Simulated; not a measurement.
# Bi4S4Br4, r2SCAN with spin-orbit coupling: a self-consistent calculation at fixed positions

Program: an electronic-structure code (development build), plane waves with its own PAW datasets. The cell matches entry 1535795 of the Crystallography Open Database, at 1.013 times its volume per atom.

## Input

Lengths are in Å, energies in eV and positions fractional. Keys for the starting density, mixing and convergence are left out.

```yaml
crystal:
  lattice:
    - [8.054334, 0.0, 0.0]
    - [0.0, 9.741526, 0.0]
    - [0.0, 0.0, 4.027167]
  atoms:
    - { symbol: Bi, position: [0.138, 0.135, 0.25] }
    - { symbol: Bi, position: [0.862, 0.865, 0.75] }
    - { symbol: Bi, position: [0.638, 0.365, 0.25] }
    - { symbol: Bi, position: [0.362, 0.635, 0.75] }
    - { symbol: S, position: [0.8, 0.04, 0.25] }
    - { symbol: S, position: [0.2, 0.96, 0.75] }
    - { symbol: S, position: [0.3, 0.46, 0.25] }
    - { symbol: S, position: [0.7, 0.54, 0.75] }
    - { symbol: Br, position: [0.48, 0.82, 0.25] }
    - { symbol: Br, position: [0.52, 0.18, 0.75] }
    - { symbol: Br, position: [0.98, 0.68, 0.25] }
    - { symbol: Br, position: [0.02, 0.32, 0.75] }
kpoints:
  mp_grid: { grid: [3, 2, 5], shift: [0.5, 0.0, 0.0] }
magnetization:
  noncollinear: true
  spin_orbit: true
scf:
  occupations: { method: fermi_dirac, width: 0.1092 }
hamiltonian:
  pseudopotentials: { kind: paw_fr }
  xc: r2scan
basis:
  ecutwfc: 500
```

## Result

- Free energy: -64293.8358 eV per cell, -5357.8196 eV per atom (its zero depends on the PAW datasets)
- Energy extrapolated to zero smearing: -64293.8339 eV per cell
- Valence electrons: 112
- k-points at the start of the run: 12
- Spin: spinor wavefunctions, with every site's spin moment under 0.01 μB

Electrons near each atom are the smooth valence density's integral over a sphere (radii in Å: Bi 1.40, S 1.32, Br 1.40). The spheres may overlap, only waves up to 11 Å⁻¹ are summed, and the values aren't ionic charges.

| Atom | Electrons |
|---|---|
| Bi 1 | 12.66 |
| Bi 2 | 12.66 |
| Bi 3 | 12.66 |
| Bi 4 | 12.66 |
| S 5 | 5.24 |
| S 6 | 5.24 |
| S 7 | 5.24 |
| S 8 | 5.24 |
| Br 9 | 6.11 |
| Br 10 | 6.11 |
| Br 11 | 6.11 |
| Br 12 | 6.11 |

Long-wave Fourier components of the smooth valence density, as its integral over the cell times exp(-iG·r), in electrons:

| h k l | d, Å | Re | Im |
|---|---|---|---|
| 1 1 0 | 6.207 | 17.6 | 0.00 |
| 1 -1 0 | 6.207 | 17.6 | 0.00 |
| 0 2 0 | 4.871 | -3.02 | 0.00 |
| 1 2 0 | 4.168 | -22.1 | 0.00 |
| 1 -2 0 | 4.168 | 22.1 | 0.00 |
| 2 0 0 | 4.027 | -2.17 | 0.00 |
| 0 1 1 | 3.722 | -17.6 | 0.00 |
| 0 1 -1 | 3.722 | 17.6 | 0.00 |
| 2 1 0 | 3.722 | -29.6 | 0.00 |
| 2 -1 0 | 3.722 | 29.6 | 0.00 |
| 1 1 1 | 3.378 | -6.82 | 0.00 |
| 1 1 -1 | 3.378 | 6.82 | 0.00 |
| 1 -1 1 | 3.378 | -6.82 | 0.00 |
| 1 -1 -1 | 3.378 | 6.82 | 0.00 |

This state isn't known to be the ground state.
